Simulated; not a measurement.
# Pt3GeSe, PBE: a self-consistent calculation at fixed positions

Program: an electronic-structure code (development build), plane waves with its own PAW datasets. The system is an isolated atom, molecule or cluster in a periodic box.

## Input

Lengths are in Å, energies in eV and positions fractional. Keys for the starting density, mixing and convergence are left out.

```yaml
crystal:
  lattice:
    - [12.781116, 0.0, 0.0]
    - [0.0, 13.393411, 0.0]
    - [0.0, 0.0, 12.969682]
  atoms:
    - { symbol: Pt, position: [0.415784551, 0.656122407, 0.644887677] }
    - { symbol: Pt, position: [0.360351465, 0.504769337, 0.355112323] }
    - { symbol: Ge, position: [0.457533067, 0.510571139, 0.524027053] }
    - { symbol: Se, position: [0.639648535, 0.549022587, 0.475925505] }
    - { symbol: Pt, position: [0.487251388, 0.343877593, 0.61274046] }
kpoints:
  mp_grid: { grid: [1, 1, 1], shift: [0.0, 0.0, 0.0] }
magnetization:
  spin_polarized: false
scf:
  occupations: { method: gaussian, width: 0.0754 }
  lower_state_search: "off"
hamiltonian:
  pseudopotentials: { kind: paw }
  xc: pbe
basis:
  ecutwfc: 420
```

## Result

- Free energy: -47321.5896 eV per cell, -9464.3179 eV per atom (its zero depends on the PAW datasets)
- Energy extrapolated to zero smearing: -47321.5831 eV per cell
- Valence electrons: 84
- k-points at the start of the run: 1
- Spin: not polarised

Electrons near each atom are the smooth valence density's integral over a sphere (radii in Å: Pt 1.40, Ge 1.40, Se 1.40). The spheres may overlap, only waves up to 11 Å⁻¹ are summed, and the values aren't ionic charges.

| Atom | Electrons |
|---|---|
| Pt 1 | 16.63 |
| Pt 2 | 16.65 |
| Ge 3 | 12.85 |
| Se 4 | 14.68 |
| Pt 5 | 16.64 |

Long-wave Fourier components of the smooth valence density, as its integral over the cell times exp(-iG·r), in electrons:

| h k l | d, Å | Re | Im |
|---|---|---|---|
| 0 1 0 | 13.393 | -65.6 | 6.19 |
| 0 0 1 | 12.970 | -63.7 | 11.0 |
| 1 0 0 | 12.781 | -66.7 | -15.1 |
| 0 1 1 | 9.317 | 50.0 | -3.84 |
| 0 1 -1 | 9.317 | 52.0 | -3.62 |
| 1 1 0 | 9.246 | 53.6 | 8.54 |
| 1 -1 0 | 9.246 | 47.6 | 13.1 |
| 1 0 1 | 9.104 | 50.4 | -8.18 |
| 1 0 -1 | 9.104 | 51.1 | 20.5 |
| 1 1 1 | 7.529 | -36.5 | 6.39 |
| 1 1 -1 | 7.529 | -43.6 | -12.4 |
| 1 -1 1 | 7.529 | -35.5 | -5.08 |
| 1 -1 -1 | 7.529 | -42.9 | -4.05 |
| 0 2 0 | 6.697 | 28.5 | -11.1 |

This state isn't known to be the ground state.
